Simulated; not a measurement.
# RhGa2Li, PBE with spin-orbit coupling: a self-consistent calculation at fixed positions

Program: an electronic-structure code (development build), plane waves with its own PAW datasets. The cell is strained, with displaced atoms. It was generated, and needn't be a real material.

## Input

Lengths are in Å, energies in eV and positions fractional. Keys for the starting density, mixing and convergence are left out.

```yaml
crystal:
  lattice:
    - [-0.020802, 3.02045, 2.967911]
    - [2.846106, 0.010412, 2.936697]
    - [2.897076, 3.040206, -0.040559]
  atoms:
    - { symbol: Rh, position: [0.985592, 0.017924, 0.02853], spin: 1, spin_axis: [0.68983, 0.72391, -0.00966] }
    - { symbol: Ga, position: [0.20127, 0.265067, 0.266777] }
    - { symbol: Ga, position: [0.818204, 0.721612, 0.720486] }
    - { symbol: Li, position: [0.546718, 0.551163, 0.426005] }
kpoints:
  mp_grid: { grid: [5, 5, 5], shift: [0.5, 0.5, 0.5] }
magnetization:
  noncollinear: true
  spin_orbit: true
scf:
  occupations: { method: fermi_dirac }
hamiltonian:
  pseudopotentials: { kind: paw_fr }
  xc: pbe
basis:
  ecutwfc: 420
```

## Result

- Free energy: -14176.9838 eV per cell, -3544.2459 eV per atom (its zero depends on the PAW datasets)
- Energy extrapolated to zero smearing: -14176.9617 eV per cell
- Valence electrons: 46
- k-points at the start of the run: 125
- Spin: spinor wavefunctions, with every site's spin moment under 0.01 μB

Electrons near each atom are the smooth valence density's integral over a sphere (radii in Å: Rh 1.40, Ga 1.40, Li 1.40). The spheres may overlap, only waves up to 11 Å⁻¹ are summed, and the values aren't ionic charges.

| Atom | Electrons |
|---|---|
| Rh 1 | 16.64 |
| Ga 2 | 12.42 |
| Ga 3 | 12.43 |
| Li 4 | 3.38 |

Long-wave Fourier components of the smooth valence density, as its integral over the cell times exp(-iG·r), in electrons:

| h k l | d, Å | Re | Im |
|---|---|---|---|
| 0 0 1 | 3.459 | 7.13 | -3.23 |
| 1 0 0 | 3.429 | 16.9 | 1.28 |
| 1 1 1 | 3.395 | 7.92 | -2.12 |
| 0 1 0 | 3.379 | 7.16 | -0.80 |
| 1 0 1 | 3.025 | -5.12 | -0.27 |
| 1 1 0 | 2.972 | -5.39 | -1.01 |
| 0 1 1 | 2.881 | -5.24 | -4.14 |
| 0 1 -1 | 2.123 | 22.7 | -0.57 |
| 2 1 1 | 2.117 | 21.5 | -1.99 |
| 1 1 2 | 2.097 | 22.3 | -1.29 |
| 1 0 -1 | 2.095 | 20.3 | -0.41 |
| 1 -1 0 | 2.076 | 20.7 | 0.15 |
| 1 2 1 | 2.044 | 21.8 | -1.90 |
| 1 0 2 | 1.824 | 3.36 | -2.35 |

This state isn't known to be the ground state.
